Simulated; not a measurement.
# ErTl2Ag2S4, a composed functional: a self-consistent calculation at fixed positions

Program: an electronic-structure code (development build), plane waves with its own PAW datasets. The cell is a known structure type with other elements put in, at an estimated volume. It was generated, and needn't be a real material.

## Input

Lengths are in Å, energies in eV and positions fractional. Keys for the starting density, mixing and convergence are left out.

```yaml
crystal:
  lattice:
    - [0.0, 4.12199106, 0.0]
    - [7.06076553, -2.06099603, 0.0]
    - [-1.46605906, 2.06099603, -7.34409404]
  atoms:
    - { symbol: Er, position: [0.0, 0.0, 0.0] }
    - { symbol: Tl, position: [0.37149, 0.45226, 0.70928] }
    - { symbol: Tl, position: [0.62851, 0.54774, 0.29072] }
    - { symbol: Ag, position: [0.31027, 0.98949, 0.36895] }
    - { symbol: Ag, position: [0.68973, 0.01051, 0.63105] }
    - { symbol: S, position: [0.07178, 0.78886, 0.6453] }
    - { symbol: S, position: [0.92822, 0.21114, 0.3547] }
    - { symbol: S, position: [0.65566, 0.24922, 0.9379] }
    - { symbol: S, position: [0.34434, 0.75078, 0.0621] }
kpoints:
  mp_grid: { grid: [5, 3, 3], shift: [0.0, 0.0, 0.5] }
magnetization:
  spin_polarized: false
scf:
  occupations: { method: fermi_dirac }
  lower_state_search: "off"
hamiltonian:
  pseudopotentials: { kind: paw }
  xc:
    exchange: { pbe: { weight: 1.0, kappa: 1.204, mu: 0.2482 } }
    correlation: lda
basis:
  ecutwfc: 420
```

## Result

- Free energy: -54470.6412 eV per cell, -6052.2935 eV per atom (its zero depends on the PAW datasets)
- Energy extrapolated to zero smearing: -54470.3305 eV per cell
- Valence electrons: 110
- k-points at the start of the run: 23
- Spin: not polarised

Electrons near each atom are the smooth valence density's integral over a sphere (radii in Å: Er 1.40, Tl 1.40, Ag 1.40, S 1.32). The spheres may overlap, only waves up to 11 Å⁻¹ are summed, and the values aren't ionic charges.

| Atom | Electrons |
|---|---|
| Er 1 | 19.94 |
| Tl 2 | 11.18 |
| Tl 3 | 11.18 |
| Ag 4 | 18.08 |
| Ag 5 | 18.08 |
| S 6 | 5.32 |
| S 7 | 5.32 |
| S 8 | 5.35 |
| S 9 | 5.35 |

Long-wave Fourier components of the smooth valence density, as its integral over the cell times exp(-iG·r), in electrons:

| h k l | d, Å | Re | Im |
|---|---|---|---|
| 0 0 1 | 7.344 | -6.23 | 0.00 |
| 0 1 0 | 6.924 | 35.6 | 0.00 |
| 0 1 -1 | 5.617 | -3.82 | 0.00 |
| 0 1 1 | 4.608 | 3.61 | 0.00 |
| 1 -1 1 | 3.870 | -3.63 | 0.00 |
| 1 0 0 | 3.870 | -3.63 | 0.00 |
| 1 0 1 | 3.763 | 11.2 | 0.00 |
| 1 -1 0 | 3.763 | 11.2 | 0.00 |
| 0 0 2 | 3.672 | 2.97 | 0.00 |
| 0 1 -2 | 3.544 | 19.9 | 0.00 |
| 0 2 0 | 3.462 | 43.8 | 0.00 |
| 0 2 -1 | 3.399 | -0.35 | 0.00 |
| 1 -1 2 | 3.162 | 25.4 | 0.00 |
| 1 0 -1 | 3.162 | 25.4 | 0.00 |

This state isn't known to be the ground state.
